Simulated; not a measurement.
# CoSe4SnCu2, PBE: a self-consistent calculation at fixed positions

Program: an electronic-structure code (development build), plane waves with its own PAW datasets. The cell matches entry 1533615 of the Crystallography Open Database, at 1.031 times its volume per atom.

## Input

Lengths are in Å, energies in eV and positions fractional. Keys for the starting density, mixing and convergence are left out.

```yaml
crystal:
  lattice:
    - [0.0, 5.725284, 0.0]
    - [5.725284, 0.0, 0.0]
    - [2.862642, 2.862642, -5.714879]
  atoms:
    - { symbol: Co, position: [0.0, 0.0, 0.0] }
    - { symbol: Se, position: [0.3702, 0.3702, 0.7384] }
    - { symbol: Se, position: [0.6298, 0.1086, 0.2616] }
    - { symbol: Se, position: [0.8914, 0.8914, 0.7384] }
    - { symbol: Se, position: [0.1086, 0.6298, 0.2616] }
    - { symbol: Sn, position: [0.5, 0.5, 0.0] }
    - { symbol: Cu, position: [0.75, 0.25, 0.5] }
    - { symbol: Cu, position: [0.25, 0.75, 0.5] }
kpoints:
  mp_grid: { grid: [4, 4, 3], shift: [0.5, 0.5, 0.0] }
magnetization:
  spin_polarized: false
scf:
  occupations: { method: fermi_dirac }
  lower_state_search: "off"
hamiltonian:
  pseudopotentials: { kind: paw }
  xc: pbe
basis:
  ecutwfc: 420
```

## Result

- Free energy: -46278.2336 eV per cell, -5784.7792 eV per atom (its zero depends on the PAW datasets)
- Energy extrapolated to zero smearing: -46278.0946 eV per cell
- Valence electrons: 133
- k-points at the start of the run: 16
- Spin: not polarised

Electrons near each atom are the smooth valence density's integral over a sphere (radii in Å: Co 1.39, Se 1.40, Sn 1.40, Cu 1.40). The spheres may overlap, only waves up to 11 Å⁻¹ are summed, and the values aren't ionic charges.

| Atom | Electrons |
|---|---|
| Co 1 | 16.43 |
| Se 2 | 15.07 |
| Se 3 | 15.07 |
| Se 4 | 15.07 |
| Se 5 | 15.07 |
| Sn 6 | 12.29 |
| Cu 7 | 18.53 |
| Cu 8 | 18.53 |

Long-wave Fourier components of the smooth valence density, as its integral over the cell times exp(-iG·r), in electrons:

| h k l | d, Å | Re | Im |
|---|---|---|---|
| 0 0 1 | 5.715 | -12.0 | 0.00 |
| 0 1 0 | 5.119 | 6.49 | 0.00 |
| 0 1 1 | 5.119 | 6.49 | 0.00 |
| 1 0 0 | 5.119 | 6.49 | 0.00 |
| 1 0 1 | 5.119 | 6.49 | 0.00 |
| 1 1 1 | 4.048 | -8.12 | 0.00 |
| 1 -1 0 | 4.048 | -8.12 | 0.00 |
| 1 1 0 | 3.304 | 52.2 | 45.7 |
| 1 1 2 | 3.304 | 52.2 | -45.7 |
| 1 -1 1 | 3.304 | 52.2 | 45.7 |
| 1 -1 -1 | 3.304 | 52.2 | -45.7 |
| 0 1 2 | 3.172 | 2.15 | 0.00 |
| 0 1 -1 | 3.172 | 2.16 | 0.00 |
| 1 0 2 | 3.172 | 2.15 | 0.00 |

This state isn't known to be the ground state.
